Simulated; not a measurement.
# Ru2Te4, PBE: a self-consistent calculation at fixed positions

Program: an electronic-structure code (development build), plane waves with its own PAW datasets. The cell matches entry 1528256 of the Crystallography Open Database, at 1.019 times its volume per atom.

## Input

Lengths are in Å, energies in eV and positions fractional. Keys for the starting density, mixing and convergence are left out.

```yaml
crystal:
  lattice:
    - [5.325023, 0.0, 0.0]
    - [0.0, 6.444873, 0.0]
    - [0.0, 0.0, 4.037216]
  atoms:
    - { symbol: Ru, position: [0.0, 0.0, 0.0] }
    - { symbol: Ru, position: [0.5, 0.5, 0.5] }
    - { symbol: Te, position: [0.2181, 0.3676, 0.0] }
    - { symbol: Te, position: [0.7819, 0.6324, 0.0] }
    - { symbol: Te, position: [0.7181, 0.1324, 0.5] }
    - { symbol: Te, position: [0.2819, 0.8676, 0.5] }
kpoints:
  mp_grid: { grid: [4, 3, 5], shift: [0.5, 0.0, 0.5] }
magnetization:
  spin_polarized: false
scf:
  occupations: { method: fermi_dirac }
  lower_state_search: "off"
hamiltonian:
  pseudopotentials: { kind: paw }
  xc: pbe
basis:
  ecutwfc: 420
```

## Result

- Free energy: -39679.0599 eV per cell, -6613.1766 eV per atom (its zero depends on the PAW datasets)
- Energy extrapolated to zero smearing: -39679.0544 eV per cell
- Valence electrons: 96
- k-points at the start of the run: 12
- Spin: not polarised

Electrons near each atom are the smooth valence density's integral over a sphere (radii in Å: Ru 1.40, Te 1.40). The spheres may overlap, only waves up to 11 Å⁻¹ are summed, and the values aren't ionic charges.

| Atom | Electrons |
|---|---|
| Ru 1 | 15.32 |
| Ru 2 | 15.32 |
| Te 3 | 14.19 |
| Te 4 | 14.19 |
| Te 5 | 14.19 |
| Te 6 | 14.19 |

Long-wave Fourier components of the smooth valence density, as its integral over the cell times exp(-iG·r), in electrons:

| h k l | d, Å | Re | Im |
|---|---|---|---|
| 1 1 0 | 4.105 | 18.0 | 0.00 |
| 1 -1 0 | 4.105 | 18.0 | 0.00 |
| 0 1 1 | 3.421 | -6.34 | 0.00 |
| 0 1 -1 | 3.421 | -6.34 | 0.00 |
| 0 2 0 | 3.222 | 17.0 | 0.00 |
| 1 0 1 | 3.217 | 28.5 | 0.00 |
| 1 0 -1 | 3.217 | 28.5 | 0.00 |
| 1 1 1 | 2.878 | -26.0 | 0.00 |
| 1 1 -1 | 2.878 | -26.0 | 0.00 |
| 1 -1 1 | 2.878 | 26.0 | 0.00 |
| 1 -1 -1 | 2.878 | 26.0 | 0.00 |
| 1 2 0 | 2.757 | 33.8 | 0.00 |
| 1 -2 0 | 2.757 | -33.8 | 0.00 |
| 2 0 0 | 2.663 | -13.8 | 0.00 |

This state isn't known to be the ground state.
